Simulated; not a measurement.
# PdCoO2, a composed functional +U: a self-consistent calculation at fixed positions

Program: an electronic-structure code (development build), plane waves with its own PAW datasets. The cell is disordered. It was generated, and needn't be a real material.

## Input

Lengths are in Å, energies in eV and positions fractional. Keys for the starting density, mixing and convergence are left out.

```yaml
crystal:
  lattice:
    - [4.158893, 0.872704, -0.039683]
    - [-0.41715, 3.287052, 0.692702]
    - [0.525699, 0.131841, 3.046978]
  atoms:
    - { symbol: Pd, position: [0.050403, 0.528194, 0.054447] }
    - { symbol: Co, position: [0.596601, 0.895206, 0.671853] }
    - { symbol: O, position: [0.547437, 0.319729, 0.087974] }
    - { symbol: O, position: [0.167597, 0.948775, 0.427889] }
kpoints:
  mp_grid: { grid: [4, 6, 6], shift: [0.5, 0.0, 0.5] }
magnetization:
  spin_polarized: false
scf:
  occupations: { method: fermi_dirac }
  lower_state_search: "off"
hamiltonian:
  pseudopotentials: { kind: paw }
  xc: { exchange: pbe, correlation: pbe }
  hubbard:
    projectors: all-electron-ortho-atomic
    sites:
      - { species: Co, l: d, u_eff: 1.74 }
      - { species: Pd, l: d, u_eff: 3.84 }
basis:
  ecutwfc: 420
```

## Result

- Free energy: -13225.3227 eV per cell, -3306.3307 eV per atom (its zero depends on the PAW datasets)
- Energy extrapolated to zero smearing: -13225.2621 eV per cell
- Valence electrons: 47
- k-points at the start of the run: 72
- Spin: not polarised

Electrons near each atom are the smooth valence density's integral over a sphere (radii in Å: Pd 1.40, Co 1.39, O 0.95). The spheres may overlap, only waves up to 11 Å⁻¹ are summed, and the values aren't ionic charges.

| Atom | Electrons |
|---|---|
| Pd 1 | 17.46 |
| Co 2 | 16.55 |
| O 3 | 5.55 |
| O 4 | 5.54 |

Eigenvalues of the Hubbard occupation matrices (for one spin):

- Pd 1 4d: 0.69 0.90 0.95 0.97 0.98
- Co 2 3d: 0.46 0.49 0.93 0.95 0.97

Long-wave Fourier components of the smooth valence density, as its integral over the cell times exp(-iG·r), in electrons:

| h k l | d, Å | Re | Im |
|---|---|---|---|
| 1 0 0 | 4.187 | -0.58 | 0.81 |
| 0 1 0 | 3.298 | 0.51 | 7.48 |
| 0 0 1 | 2.982 | 4.85 | 2.96 |
| 1 1 0 | 2.645 | -15.3 | 4.66 |
| 1 0 1 | 2.626 | 0.98 | -12.7 |
| 1 -1 0 | 2.540 | -12.1 | 4.68 |
| 0 1 1 | 2.491 | -24.6 | 4.80 |
| 1 1 1 | 2.309 | -0.47 | -0.59 |
| 1 0 -1 | 2.271 | 14.7 | 7.65 |
| 2 0 0 | 2.094 | 10.9 | -18.4 |
| 0 1 -1 | 2.009 | -8.49 | -13.3 |
| 1 -1 -1 | 2.005 | 4.86 | -2.67 |
| 1 -1 1 | 1.869 | -15.0 | -3.68 |
| 2 0 1 | 1.852 | 11.0 | 1.43 |

This state isn't known to be the ground state.
